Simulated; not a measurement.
# FCu2S4, PBE: a self-consistent calculation at fixed positions

Program: an electronic-structure code (development build), plane waves with its own PAW datasets. The cell is a crystal's, with a point defect. It was generated, and needn't be a real material.

## Input

Lengths are in Å, energies in eV and positions fractional. Keys for the starting density, mixing and convergence are left out.

```yaml
crystal:
  lattice:
    - [0.012389, 5.407747, 0.042606]
    - [5.121341, 0.012389, 0.05067]
    - [2.52001, 2.670669, -4.978947]
  atoms:
    - { symbol: F, position: [0.020396, 0.017218, 0.993332] }
    - { symbol: Cu, position: [0.976594, 0.511231, 0.971564] }
    - { symbol: Cu, position: [0.539878, 0.9907, 0.993011] }
    - { symbol: S, position: [0.356002, 0.374482, 0.778477] }
    - { symbol: S, position: [0.673129, 0.123544, 0.214977] }
    - { symbol: S, position: [0.891554, 0.877747, 0.762542] }
    - { symbol: S, position: [0.107365, 0.627928, 0.263198] }
kpoints:
  mp_grid: { grid: [4, 4, 4], shift: [0.5, 0.0, 0.5] }
magnetization:
  spin_polarized: false
scf:
  occupations: { method: fermi_dirac }
  lower_state_search: "off"
hamiltonian:
  pseudopotentials: { kind: paw }
  xc: pbe
basis:
  ecutwfc: 420
```

## Result

- Free energy: -17659.8138 eV per cell, -2522.8305 eV per atom (its zero depends on the PAW datasets)
- Energy extrapolated to zero smearing: -17659.6947 eV per cell
- Valence electrons: 69
- k-points at the start of the run: 32
- Spin: not polarised

Electrons near each atom are the smooth valence density's integral over a sphere (radii in Å: F 0.96, Cu 1.40, S 1.32). The spheres may overlap, only waves up to 11 Å⁻¹ are summed, and the values aren't ionic charges.

| Atom | Electrons |
|---|---|
| F 1 | 6.64 |
| Cu 2 | 19.30 |
| Cu 3 | 18.97 |
| S 4 | 5.16 |
| S 5 | 5.37 |
| S 6 | 5.50 |
| S 7 | 5.00 |

Long-wave Fourier components of the smooth valence density, as its integral over the cell times exp(-iG·r), in electrons:

| h k l | d, Å | Re | Im |
|---|---|---|---|
| 0 0 1 | 5.024 | 41.7 | 4.06 |
| 1 0 0 | 4.793 | 8.52 | 6.29 |
| 1 0 1 | 4.731 | 6.29 | 8.25 |
| 0 1 0 | 4.598 | 6.19 | 1.53 |
| 0 1 1 | 4.527 | 6.86 | -1.57 |
| 1 1 1 | 3.726 | -25.1 | -2.10 |
| 1 -1 0 | 3.710 | -24.4 | 1.99 |
| 1 1 0 | 3.029 | -23.1 | 10.6 |
| 1 -1 1 | 2.989 | -21.3 | 8.32 |
| 1 -1 -1 | 2.980 | -22.8 | -5.39 |
| 1 1 2 | 2.958 | -23.2 | -15.0 |
| 1 0 -1 | 2.868 | 4.19 | 3.53 |
| 0 1 -1 | 2.828 | 5.62 | 2.20 |
| 1 0 2 | 2.828 | 3.61 | 9.34 |

This state isn't known to be the ground state.
